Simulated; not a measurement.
# O2LiCr, a composed functional: a self-consistent calculation at fixed positions

Program: an electronic-structure code (development build), plane waves with its own PAW datasets. The cell is strained, with displaced atoms. It was generated, and needn't be a real material.

## Input

Lengths are in Å, energies in eV and positions fractional. Keys for the starting density, mixing and convergence are left out.

```yaml
crystal:
  lattice:
    - [2.857133, 0.052979, 0.016133]
    - [-1.382685, 2.59753, -0.040061]
    - [-0.003836, -1.810603, 4.844081]
  atoms:
    - { symbol: O, position: [0.237465, 0.469327, 0.721665] }
    - { symbol: O, position: [0.75386, 0.469905, 0.274239] }
    - { symbol: Li, position: [0.001537, 0.014862, 0.028434] }
    - { symbol: Cr, position: [0.478037, 0.014173, 0.490282], spin: 3.0 }
kpoints:
  mp_grid: { grid: [4, 4, 2], shift: [0, 0, 0] }
magnetization:
  spin_polarized: true
scf:
  occupations: { method: fermi_dirac, width: 0.0264 }
hamiltonian:
  pseudopotentials: { kind: paw }
  xc:
    exchange: pbe
    correlation: pbe
    exx: { coeff: 0.228, omega: 0.148 }
basis:
  ecutwfc: 420
```

## Result

The hybrid ran on the mesh above. Its free energy and density were then corrected to a 7×7×4 mesh, by adding the change that a PBE run showed between the two meshes.

- Free energy: -4719.7775 eV per cell, -1179.9444 eV per atom (its zero depends on the PAW datasets)
- Valence electrons: 29
- k-points at the start of the run: 20
- Spin: collinear
- Total spin moment of the cell: about 3.0 μB

Electrons near each atom are the smooth valence density's integral over a sphere (radii in Å: O 0.95, Li 1.40, Cr 1.40). The spheres may overlap, only waves up to 11 Å⁻¹ are summed, and the values aren't ionic charges. The spin moments are the program's own, from other spheres that don't overlap.

| Atom | Electrons | Spin moment, μB |
|---|---|---|
| O 1 | 5.76 | 0.02 |
| O 2 | 5.82 | 0.03 |
| Li 3 | 3.34 | 0.00 |
| Cr 4 | 14.12 | 2.35 |

Long-wave Fourier components of the smooth valence density, as the integral over the cell of the density times exp(-iG·r), in electrons:

| h k l | d, Å | Re | Im |
|---|---|---|---|
| 0 0 1 | 4.821 | -11.0 | -1.12 |
| 0 1 -1 | 2.591 | -5.25 | 1.62 |
| 1 0 0 | 2.508 | -6.00 | -1.12 |
| 0 1 0 | 2.445 | 2.06 | -2.38 |
| 1 -1 0 | 2.426 | -6.46 | -1.59 |
| 0 0 2 | 2.411 | 2.24 | 0.20 |
| 1 0 -1 | 2.404 | 1.96 | 0.79 |
| 1 -1 1 | 2.354 | 1.89 | 3.17 |
| 0 1 -2 | 2.149 | 14.7 | -0.04 |
| 1 0 1 | 2.081 | 14.5 | 1.34 |
| 1 -1 -1 | 2.019 | 14.0 | 0.40 |
| 0 1 1 | 1.919 | -4.02 | 0.00 |
| 1 0 -2 | 1.913 | -3.39 | 0.39 |
| 1 -1 2 | 1.900 | -2.41 | -2.84 |

This state isn't known to be the ground state. The atoms' spin moments are those before the correction to the finer mesh. A hybrid can settle in a wrong state on a partly filled d or f shell, so these values are doubtful.
